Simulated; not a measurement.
# Ge4AgAs2, a composed functional: a self-consistent calculation at fixed positions

Program: an electronic-structure code (development build), plane waves with its own PAW datasets. The cell is a known structure type with other elements put in, at an estimated volume. It was generated, and needn't be a real material.

## Input

Lengths are in Å, energies in eV and positions fractional. Keys for the starting density, mixing and convergence are left out.

```yaml
crystal:
  lattice:
    - [4.254919, 0.0, 0.0]
    - [-2.127459, 3.684874, 0.0]
    - [-2.127459, 1.228291, 7.850697]
  atoms:
    - { symbol: Ge, position: [0.4378, 0.5622, 0.3134] }
    - { symbol: Ge, position: [0.5622, 0.4378, 0.6866] }
    - { symbol: Ge, position: [0.1435, 0.8565, 0.4305] }
    - { symbol: Ge, position: [0.8565, 0.1435, 0.5695] }
    - { symbol: Ag, position: [0.0, 0.0, 0.0] }
    - { symbol: As, position: [0.2493, 0.7507, 0.7479] }
    - { symbol: As, position: [0.7507, 0.2493, 0.2521] }
kpoints:
  mp_grid: { grid: [5, 5, 3], shift: [0.5, 0.5, 0.5] }
magnetization:
  spin_polarized: false
scf:
  occupations: { method: methfessel_paxton, width: 0.0143 }
  lower_state_search: "off"
hamiltonian:
  pseudopotentials: { kind: paw }
  xc: { exchange: r2scan, correlation: pbe }
basis:
  ecutwfc: 500
```

## Result

- Free energy: -34534.5306 eV per cell, -4933.5044 eV per atom (its zero depends on the PAW datasets)
- Energy extrapolated to zero smearing: -34534.5306 eV per cell
- Valence electrons: 105
- k-points at the start of the run: 24
- Spin: not polarised

Electrons near each atom are the smooth valence density's integral over a sphere (radii in Å: Ge 1.40, Ag 1.40, As 1.40). The spheres may overlap, only waves up to 11 Å⁻¹ are summed, and the values aren't ionic charges.

| Atom | Electrons |
|---|---|
| Ge 1 | 13.22 |
| Ge 2 | 13.22 |
| Ge 3 | 13.29 |
| Ge 4 | 13.29 |
| Ag 5 | 17.85 |
| As 6 | 14.32 |
| As 7 | 14.32 |

Long-wave Fourier components of the smooth valence density, as its integral over the cell times exp(-iG·r), in electrons:

| h k l | d, Å | Re | Im |
|---|---|---|---|
| 0 0 1 | 7.851 | -16.4 | 0.00 |
| 0 0 2 | 3.925 | -9.64 | 0.00 |
| 0 1 0 | 3.641 | 7.86 | 0.00 |
| 1 0 0 | 3.641 | 7.86 | 0.00 |
| 1 -1 -1 | 3.641 | 7.87 | 0.00 |
| 0 1 1 | 3.517 | 1.94 | 0.00 |
| 1 0 -1 | 3.517 | 1.94 | 0.00 |
| 1 -1 0 | 3.517 | 1.94 | 0.00 |
| 0 1 -1 | 3.124 | 16.1 | 0.00 |
| 1 0 1 | 3.124 | 16.1 | 0.00 |
| 1 -1 -2 | 3.124 | 16.2 | 0.00 |
| 0 1 2 | 2.902 | 16.0 | 0.00 |
| 1 0 -2 | 2.902 | 16.0 | 0.00 |
| 1 -1 1 | 2.902 | 16.0 | 0.00 |

This state isn't known to be the ground state.
